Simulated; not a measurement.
# Ni4Y2, a composed functional: a self-consistent calculation at fixed positions

Program: an electronic-structure code (development build), plane waves with its own PAW datasets. The cell matches entry 1539267 of the Crystallography Open Database, at 1.014 times its volume per atom.

## Input

Lengths are in Å, energies in eV and positions fractional. Keys for the starting density, mixing and convergence are left out.

```yaml
crystal:
  lattice:
    - [0.0, 3.61253713, 3.61253713]
    - [3.61253713, 0.0, 3.61253713]
    - [3.61253713, 3.61253713, 0.0]
  atoms:
    - { symbol: Ni, position: [0.625, 0.625, 0.625], spin: 2.0 }
    - { symbol: Ni, position: [0.125, 0.625, 0.625], spin: -2.0 }
    - { symbol: Ni, position: [0.625, 0.625, 0.125], spin: 2.0 }
    - { symbol: Ni, position: [0.625, 0.125, 0.625], spin: -2.0 }
    - { symbol: "Y", position: [0.0, 0.0, 0.0], spin: 0.0 }
    - { symbol: "Y", position: [0.25, 0.25, 0.25], spin: 0.0 }
kpoints:
  mp_grid: { grid: [3, 3, 3], shift: [0, 0, 0] }
magnetization:
  spin_polarized: true
scf:
  occupations: { method: fermi_dirac, width: 0.0121 }
hamiltonian:
  pseudopotentials: { kind: paw }
  xc: { exchange: pbesol, correlation: pbesol, exx: { coeff: 0.055 } }
basis:
  ecutwfc: 420
```

## Result

The hybrid ran on the mesh above. Its free energy and density were then corrected to a 4×4×4 mesh, by adding the change that a PBEsol run showed between the two meshes.

- Free energy: -30826.9875 eV per cell, -5137.8313 eV per atom (its zero depends on the PAW datasets)
- Valence electrons: 94
- Spin: collinear
- Total spin moment of the cell: about -0.1 μB

Electrons near each atom are the smooth valence density's integral over a sphere (radii in Å: Ni 1.38, Y 1.40). The spheres may overlap, only waves up to 11 Å⁻¹ are summed, and the values aren't ionic charges. The spin moments are the program's own, from other spheres that don't overlap.

| Atom | Electrons | Spin moment, μB |
|---|---|---|
| Ni 1 | 17.71 | -0.01 |
| Ni 2 | 17.71 | -0.02 |
| Ni 3 | 17.71 | -0.02 |
| Ni 4 | 17.71 | -0.02 |
| Y 5 | 8.98 | -0.03 |
| Y 6 | 8.98 | -0.03 |

Long-wave Fourier components of the smooth valence density, as its integral over the cell times exp(-iG·r), in electrons:

| h k l | d, Å | Re | Im |
|---|---|---|---|
| 0 1 0 | 4.171 | -14.7 | 14.7 |
| 1 0 0 | 4.171 | -14.7 | 14.7 |
| 0 0 1 | 4.171 | -14.7 | 14.7 |
| 1 1 1 | 4.171 | -14.7 | -14.7 |
| 1 2 1 | 2.554 | 8.46 | 0.00 |
| 1 -1 0 | 2.554 | 8.49 | 0.00 |
| 2 1 1 | 2.554 | 8.46 | 0.00 |
| 0 1 -1 | 2.554 | 8.49 | 0.00 |
| 1 0 -1 | 2.554 | 8.49 | 0.00 |
| 1 1 2 | 2.554 | 8.46 | 0.00 |
| 0 2 1 | 2.178 | 19.2 | 19.2 |
| 1 2 0 | 2.178 | 19.2 | 19.2 |
| 1 -1 1 | 2.178 | 19.2 | -19.2 |
| 1 -1 -1 | 2.178 | 19.2 | 19.2 |

This state isn't known to be the ground state.
